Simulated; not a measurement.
# S2Na2Cs2Te2Li2K2, a composed functional: a self-consistent calculation at fixed positions

Program: an electronic-structure code (development build), plane waves with its own PAW datasets. The cell is a stack of two films. It was generated, and needn't be a real material.

## Input

Lengths are in Å, energies in eV and positions fractional. Keys for the starting density, mixing and convergence are left out.

```yaml
crystal:
  lattice:
    - [4.846295, 0.028388, 0.051207]
    - [0.045765, 7.943722, -0.067697]
    - [0.109978, -0.090188, 10.417957]
  atoms:
    - { symbol: S, position: [0.279932, 0.820476, 0.350428] }
    - { symbol: S, position: [0.664912, 0.433908, 0.084295] }
    - { symbol: Na, position: [0.112188, 0.634083, 0.112396] }
    - { symbol: Na, position: [0.711383, 0.676847, 0.327286] }
    - { symbol: Cs, position: [0.209464, 0.304489, 0.368694] }
    - { symbol: Cs, position: [0.718007, 0.999893, 0.104274] }
    - { symbol: Te, position: [0.145771, 0.889703, 0.810781] }
    - { symbol: Te, position: [0.570643, 0.456173, 0.617353] }
    - { symbol: Li, position: [0.15658, 0.681144, 0.623963] }
    - { symbol: Li, position: [0.642247, 0.668099, 0.837482] }
    - { symbol: K, position: [0.105281, 0.330892, 0.826813] }
    - { symbol: K, position: [0.643473, 0.015809, 0.610405] }
kpoints:
  mp_grid: { grid: [4, 3, 2], shift: [0.5, 0.0, 0.0] }
magnetization:
  spin_polarized: false
scf:
  occupations: { method: fermi_dirac, width: 0.013 }
  lower_state_search: "off"
hamiltonian:
  pseudopotentials: { kind: paw }
  xc: { exchange: { pbe: 0.52, rpbe: 0.48 }, correlation: pbesol }
basis:
  ecutwfc: 420
```

## Result

- Free energy: -33660.5993 eV per cell, -2805.0499 eV per atom (its zero depends on the PAW datasets)
- Energy extrapolated to zero smearing: -33660.5993 eV per cell
- Valence electrons: 104
- k-points at the start of the run: 12
- Spin: not polarised

Electrons near each atom are the smooth valence density's integral over a sphere (radii in Å: S 1.32, Na 1.40, Cs 1.40, Te 1.40, Li 1.40, K 1.40). The spheres may overlap, only waves up to 11 Å⁻¹ are summed, and the values aren't ionic charges.

| Atom | Electrons |
|---|---|
| S 1 | 5.25 |
| S 2 | 5.19 |
| Na 3 | 8.25 |
| Na 4 | 8.39 |
| Cs 5 | 6.70 |
| Cs 6 | 6.70 |
| Te 7 | 14.22 |
| Te 8 | 14.22 |
| Li 9 | 2.66 |
| Li 10 | 2.45 |
| K 11 | 7.84 |
| K 12 | 7.84 |

Long-wave Fourier components of the smooth valence density, as its integral over the cell times exp(-iG·r), in electrons:

| h k l | d, Å | Re | Im |
|---|---|---|---|
| 0 0 1 | 10.415 | -3.67 | 10.0 |
| 0 1 0 | 7.942 | -8.43 | 12.0 |
| 0 1 -1 | 6.369 | 0.09 | -1.54 |
| 0 1 1 | 6.263 | 11.3 | 9.60 |
| 0 0 2 | 5.207 | -13.4 | -6.17 |
| 1 0 0 | 4.845 | -1.83 | -1.75 |
| 1 0 1 | 4.429 | 23.9 | -4.53 |
| 0 1 -2 | 4.390 | 0.44 | -18.6 |
| 1 0 -1 | 4.358 | 10.3 | -5.58 |
| 0 1 2 | 4.321 | -9.45 | 1.85 |
| 1 1 0 | 4.158 | 9.74 | 0.91 |
| 1 -1 0 | 4.115 | 4.50 | -9.28 |
| 0 2 0 | 3.971 | 8.45 | 14.3 |
| 1 1 1 | 3.874 | 3.53 | 19.3 |

This state isn't known to be the ground state.
